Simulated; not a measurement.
# NbH, PBE: a self-consistent calculation at fixed positions

Program: an electronic-structure code (development build), plane waves with its own PAW datasets. The cell is a known structure type with other elements put in, then strained and with its atoms displaced. It was generated, and needn't be a real material.

## Input

Lengths are in Å, energies in eV and positions fractional. Keys for the starting density, mixing and convergence are left out.

```yaml
crystal:
  lattice:
    - [-0.005293, 2.025619, 2.019972]
    - [2.020728, -0.007429, 2.022109]
    - [2.012782, 2.019809, 0.000517]
  atoms:
    - { symbol: Nb, position: [0.977546, 0.033636, 0.006732] }
    - { symbol: H, position: [0.514277, 0.490253, 0.467026] }
kpoints:
  mp_grid: { grid: [8, 8, 8], shift: [0.0, 0.0, 0.0] }
magnetization:
  spin_polarized: false
scf:
  occupations: { method: cold, width: 0.1256 }
  lower_state_search: "off"
hamiltonian:
  pseudopotentials: { kind: paw }
  xc: pbe
basis:
  ecutwfc: 420
```

## Result

- Free energy: -4567.7804 eV per cell, -2283.8902 eV per atom (its zero depends on the PAW datasets)
- Energy extrapolated to zero smearing: -4567.7812 eV per cell
- Valence electrons: 14
- k-points at the start of the run: 260
- Spin: not polarised

Electrons near each atom are the smooth valence density's integral over a sphere (radii in Å: Nb 1.40, H 0.66). The spheres may overlap, only waves up to 11 Å⁻¹ are summed, and the values aren't ionic charges.

| Atom | Electrons |
|---|---|
| Nb 1 | 12.01 |
| H 2 | 0.79 |

Long-wave Fourier components of the smooth valence density, as its integral over the cell times exp(-iG·r), in electrons:

| h k l | d, Å | Re | Im |
|---|---|---|---|
| 0 1 0 | 2.342 | 4.29 | -1.08 |
| 1 0 0 | 2.338 | 4.34 | 0.75 |
| 1 1 1 | 2.330 | 4.34 | -0.66 |
| 0 0 1 | 2.329 | 4.36 | -0.33 |
| 1 0 1 | 2.026 | 4.17 | 0.42 |
| 1 1 0 | 2.021 | 4.16 | -0.27 |
| 0 1 1 | 2.019 | 4.02 | -0.79 |
| 1 -1 0 | 1.435 | 1.72 | 0.50 |
| 0 1 -1 | 1.431 | 1.78 | -0.30 |
| 2 1 1 | 1.430 | 1.80 | 0.07 |
| 1 2 1 | 1.429 | 1.71 | -0.43 |
| 1 0 -1 | 1.427 | 1.75 | 0.20 |
| 1 1 2 | 1.426 | 1.75 | -0.14 |
| 1 -1 1 | 1.224 | 0.49 | 0.20 |

This state isn't known to be the ground state.
